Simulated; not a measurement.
# TlKSe2, r2SCAN: a self-consistent calculation at fixed positions

Program: an electronic-structure code (development build), plane waves with its own PAW datasets. The cell is a known structure type with other elements put in, at an estimated volume. It was generated, and needn't be a real material.

## Input

Lengths are in Å, energies in eV and positions fractional. Keys for the starting density, mixing and convergence are left out.

```yaml
crystal:
  lattice:
    - [4.282388, 0.0, 0.0]
    - [-2.141194, 3.708661, 0.0]
    - [-2.141194, 1.236217, 7.708684]
  atoms:
    - { symbol: Tl, position: [0.5, 0.5, 0.5] }
    - { symbol: K, position: [0.0, 0.0, 0.0] }
    - { symbol: Se, position: [0.23852, 0.76148, 0.71556] }
    - { symbol: Se, position: [0.76148, 0.23852, 0.28444] }
kpoints:
  mp_grid: { grid: [5, 5, 3], shift: [0.0, 0.0, 0.5] }
magnetization:
  spin_polarized: false
scf:
  occupations: { method: fermi_dirac, width: 0.0205 }
  lower_state_search: "off"
hamiltonian:
  pseudopotentials: { kind: paw }
  xc: r2scan
basis:
  ecutwfc: 500
```

## Result

- Free energy: -23960.0538 eV per cell, -5990.0134 eV per atom (its zero depends on the PAW datasets)
- Energy extrapolated to zero smearing: -23960.0538 eV per cell
- Valence electrons: 54
- k-points at the start of the run: 24
- Spin: not polarised

Electrons near each atom are the smooth valence density's integral over a sphere (radii in Å: Tl 1.40, K 1.40, Se 1.40). The spheres may overlap, only waves up to 11 Å⁻¹ are summed, and the values aren't ionic charges.

| Atom | Electrons |
|---|---|
| Tl 1 | 11.05 |
| K 2 | 7.82 |
| Se 3 | 14.93 |
| Se 4 | 14.93 |

Long-wave Fourier components of the smooth valence density, as its integral over the cell times exp(-iG·r), in electrons:

| h k l | d, Å | Re | Im |
|---|---|---|---|
| 0 0 1 | 7.709 | -10.1 | 0.00 |
| 0 0 2 | 3.854 | -8.17 | 0.00 |
| 0 1 0 | 3.662 | -0.59 | 0.00 |
| 1 -1 -1 | 3.662 | -0.59 | 0.00 |
| 1 0 0 | 3.662 | -0.59 | 0.00 |
| 0 1 1 | 3.531 | -10.0 | 0.00 |
| 1 -1 0 | 3.531 | -10.0 | 0.00 |
| 1 0 -1 | 3.531 | -10.0 | 0.00 |
| 0 1 -1 | 3.122 | 33.8 | 0.00 |
| 1 0 1 | 3.122 | 33.8 | 0.00 |
| 1 -1 -2 | 3.122 | 33.8 | 0.00 |
| 1 -1 1 | 2.893 | 5.74 | 0.00 |
| 0 1 2 | 2.893 | 5.74 | 0.00 |
| 1 0 -2 | 2.893 | 5.74 | 0.00 |

This state isn't known to be the ground state.
